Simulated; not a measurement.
# Ni2O2Cl2, B3LYP: a self-consistent calculation at fixed positions

Program: an electronic-structure code (development build), plane waves with its own PAW datasets. The cell is a known structure type with other elements put in, at an estimated volume. It was generated, and needn't be a real material.

## Input

Lengths are in Å, energies in eV and positions fractional. Keys for the starting density, mixing and convergence are left out.

```yaml
crystal:
  lattice:
    - [3.55233439, 0.0, 0.0]
    - [0.0, 3.18063319, 0.0]
    - [0.0, 0.0, 7.92805795]
  atoms:
    - { symbol: Ni, position: [0.25, 0.25, 0.104], spin: 2.0 }
    - { symbol: Ni, position: [0.75, 0.75, 0.896], spin: 2.0 }
    - { symbol: O, position: [0.25, 0.75, 0.963], spin: 0.0 }
    - { symbol: O, position: [0.75, 0.25, 0.037], spin: 0.0 }
    - { symbol: Cl, position: [0.25, 0.75, 0.328], spin: 0.0 }
    - { symbol: Cl, position: [0.75, 0.25, 0.672], spin: 0.0 }
kpoints:
  mp_grid: { grid: [5, 6, 3], shift: [0, 0, 0] }
magnetization:
  spin_polarized: true
scf:
  occupations: { method: fermi_dirac }
hamiltonian:
  pseudopotentials: { kind: paw }
  xc: b3lyp
basis:
  ecutwfc: 420
```

## Result

- Free energy: -14998.9117 eV per cell, -2499.8186 eV per atom (its zero depends on the PAW datasets)
- Energy extrapolated to zero smearing: -14998.9028 eV per cell
- Valence electrons: 62
- k-points at the start of the run: 24
- Spin: collinear
- Total spin moment of the cell: about 2.0 μB

Electrons near each atom are the smooth valence density's integral over a sphere (radii in Å: Ni 1.38, O 0.95, Cl 1.28). The spheres may overlap, only waves up to 11 Å⁻¹ are summed, and the values aren't ionic charges. The spin moments are the program's own, from other spheres that don't overlap.

| Atom | Electrons | Spin moment, μB |
|---|---|---|
| Ni 1 | 18.33 | 1.03 |
| Ni 2 | 18.33 | 1.03 |
| O 3 | 5.77 | -0.07 |
| O 4 | 5.77 | -0.07 |
| Cl 5 | 6.17 | -0.02 |
| Cl 6 | 6.17 | -0.02 |

Long-wave Fourier components of the smooth valence density, as its integral over the cell times exp(-iG·r), in electrons:

| h k l | d, Å | Re | Im |
|---|---|---|---|
| 0 0 1 | 7.928 | 32.2 | 0.00 |
| 0 0 2 | 3.964 | 11.5 | 0.00 |
| 1 0 1 | 3.242 | -21.5 | 0.00 |
| 1 0 -1 | 3.242 | 21.5 | 0.00 |
| 0 1 1 | 2.952 | -12.1 | 0.00 |
| 0 1 -1 | 2.952 | 12.1 | 0.00 |
| 1 0 2 | 2.646 | -16.1 | 0.00 |
| 1 0 -2 | 2.646 | 16.1 | 0.00 |
| 0 0 3 | 2.643 | 2.37 | 0.00 |
| 0 1 2 | 2.481 | -31.1 | 0.00 |
| 0 1 -2 | 2.481 | 31.1 | 0.00 |
| 1 1 0 | 2.370 | -11.7 | 0.00 |
| 1 -1 0 | 2.370 | 11.7 | 0.00 |
| 1 1 1 | 2.270 | -13.2 | 0.00 |

This state isn't known to be the ground state.
